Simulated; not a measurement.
# S2Bi4, HSE06: a self-consistent calculation at fixed positions

Program: an electronic-structure code (development build), plane waves with its own PAW datasets. The cell is a known structure type with other elements put in, then strained and with its atoms displaced. It was generated, and needn't be a real material.

## Input

Lengths are in Å, energies in eV and positions fractional. Keys for the starting density, mixing and convergence are left out.

```yaml
crystal:
  lattice:
    - [0.006343, 4.530056, 4.530447]
    - [4.542205, -0.000296, 4.537086]
    - [4.535073, 4.529562, 0.006836]
  atoms:
    - { symbol: S, position: [0.045695, 0.952862, 0.034589] }
    - { symbol: S, position: [0.230416, 0.224524, 0.275828] }
    - { symbol: Bi, position: [0.619418, 0.6464, 0.665798] }
    - { symbol: Bi, position: [0.117419, 0.672768, 0.56488] }
    - { symbol: Bi, position: [0.668411, 0.643766, 0.07061] }
    - { symbol: Bi, position: [0.64696, 0.103335, 0.638624] }
kpoints:
  mp_grid: { grid: [2, 2, 2], shift: [0, 0, 0] }
magnetization:
  spin_polarized: false
scf:
  occupations: { method: methfessel_paxton, width: 0.0395 }
hamiltonian:
  pseudopotentials: { kind: paw }
  xc: hse06
basis:
  ecutwfc: 420
```

## Result

The hybrid ran on the mesh above. Its free energy and density were then corrected to a 4×4×4 mesh, by adding the change that a PBE run showed between the two meshes.

- Free energy: -51401.3160 eV per cell, -8566.8860 eV per atom (its zero depends on the PAW datasets)
- Valence electrons: 72
- k-points at the start of the run: 8
- Spin: not polarised

Electrons near each atom are the smooth valence density's integral over a sphere (radii in Å: S 1.32, Bi 1.40). The spheres may overlap, only waves up to 11 Å⁻¹ are summed, and the values aren't ionic charges.

| Atom | Electrons |
|---|---|
| S 1 | 4.96 |
| S 2 | 4.92 |
| Bi 3 | 12.83 |
| Bi 4 | 12.74 |
| Bi 5 | 12.82 |
| Bi 6 | 12.81 |

Long-wave Fourier components of the smooth valence density, as its integral over the cell times exp(-iG·r), in electrons:

| h k l | d, Å | Re | Im |
|---|---|---|---|
| 0 1 0 | 5.238 | -5.21 | 18.5 |
| 1 1 1 | 5.238 | -10.1 | -16.1 |
| 1 0 0 | 5.228 | -7.68 | 13.8 |
| 0 0 1 | 5.227 | -9.78 | 13.1 |
| 0 1 1 | 4.535 | -6.34 | 0.94 |
| 1 1 0 | 4.530 | -2.41 | -0.64 |
| 1 0 1 | 4.530 | -10.6 | -2.38 |
| 1 2 1 | 3.210 | 6.43 | 1.73 |
| 1 -1 0 | 3.205 | 6.05 | -2.13 |
| 1 1 2 | 3.205 | 6.39 | 3.67 |
| 2 1 1 | 3.203 | 5.34 | -4.01 |
| 0 1 -1 | 3.203 | 4.53 | -0.05 |
| 1 0 -1 | 3.200 | 7.38 | 10.1 |
| 0 2 1 | 2.737 | 13.9 | 8.73 |

This state isn't known to be the ground state.
